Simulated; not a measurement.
# LaPd2, PBE: a self-consistent calculation at fixed positions

Program: an electronic-structure code (development build), plane waves with its own PAW datasets. The cell is strained, with displaced atoms. It was generated, and needn't be a real material.

## Input

Lengths are in Å, energies in eV and positions fractional. Keys for the starting density, mixing and convergence are left out.

```yaml
crystal:
  lattice:
    - [0.002252, 4.11319, -0.00681]
    - [4.101547, 0.002252, 0.003558]
    - [2.047712, 2.065735, -4.811897]
  atoms:
    - { symbol: La, position: [0.018962, 0.018586, 0.001648] }
    - { symbol: Pd, position: [0.750244, 0.286009, 0.491443] }
    - { symbol: Pd, position: [0.252383, 0.757294, 0.524234] }
kpoints:
  mp_grid: { grid: [5, 5, 4], shift: [0.5, 0.0, 0.5] }
magnetization:
  spin_polarized: false
scf:
  occupations: { method: fermi_dirac }
  lower_state_search: "off"
hamiltonian:
  pseudopotentials: { kind: paw }
  xc: pbe
basis:
  ecutwfc: 420
```

## Result

- Free energy: -20197.2514 eV per cell, -6732.4171 eV per atom (its zero depends on the PAW datasets)
- Energy extrapolated to zero smearing: -20197.2195 eV per cell
- Valence electrons: 47
- k-points at the start of the run: 50
- Spin: not polarised

Electrons near each atom are the smooth valence density's integral over a sphere (radii in Å: La 1.40, Pd 1.40). The spheres may overlap, only waves up to 11 Å⁻¹ are summed, and the values aren't ionic charges.

| Atom | Electrons |
|---|---|
| La 1 | 8.15 |
| Pd 2 | 17.16 |
| Pd 3 | 17.16 |

Long-wave Fourier components of the smooth valence density, as its integral over the cell times exp(-iG·r), in electrons:

| h k l | d, Å | Re | Im |
|---|---|---|---|
| 0 0 1 | 4.810 | -23.1 | 1.42 |
| 1 0 1 | 3.787 | 8.48 | -0.88 |
| 1 0 0 | 3.777 | 5.31 | -0.65 |
| 0 1 0 | 3.775 | 3.02 | -0.31 |
| 0 1 1 | 3.771 | 5.08 | -0.63 |
| 1 1 1 | 2.906 | -18.5 | 3.41 |
| 1 -1 0 | 2.903 | -18.5 | -2.89 |
| 1 0 2 | 2.533 | -1.36 | 0.06 |
| 0 1 -1 | 2.528 | 6.64 | -0.63 |
| 1 0 -1 | 2.525 | 0.90 | -0.39 |
| 0 1 2 | 2.524 | 5.04 | -0.93 |
| 1 -1 1 | 2.489 | 21.9 | 1.46 |
| 1 1 2 | 2.489 | 21.5 | -5.39 |
| 1 1 0 | 2.486 | 22.0 | -3.44 |

This state isn't known to be the ground state.
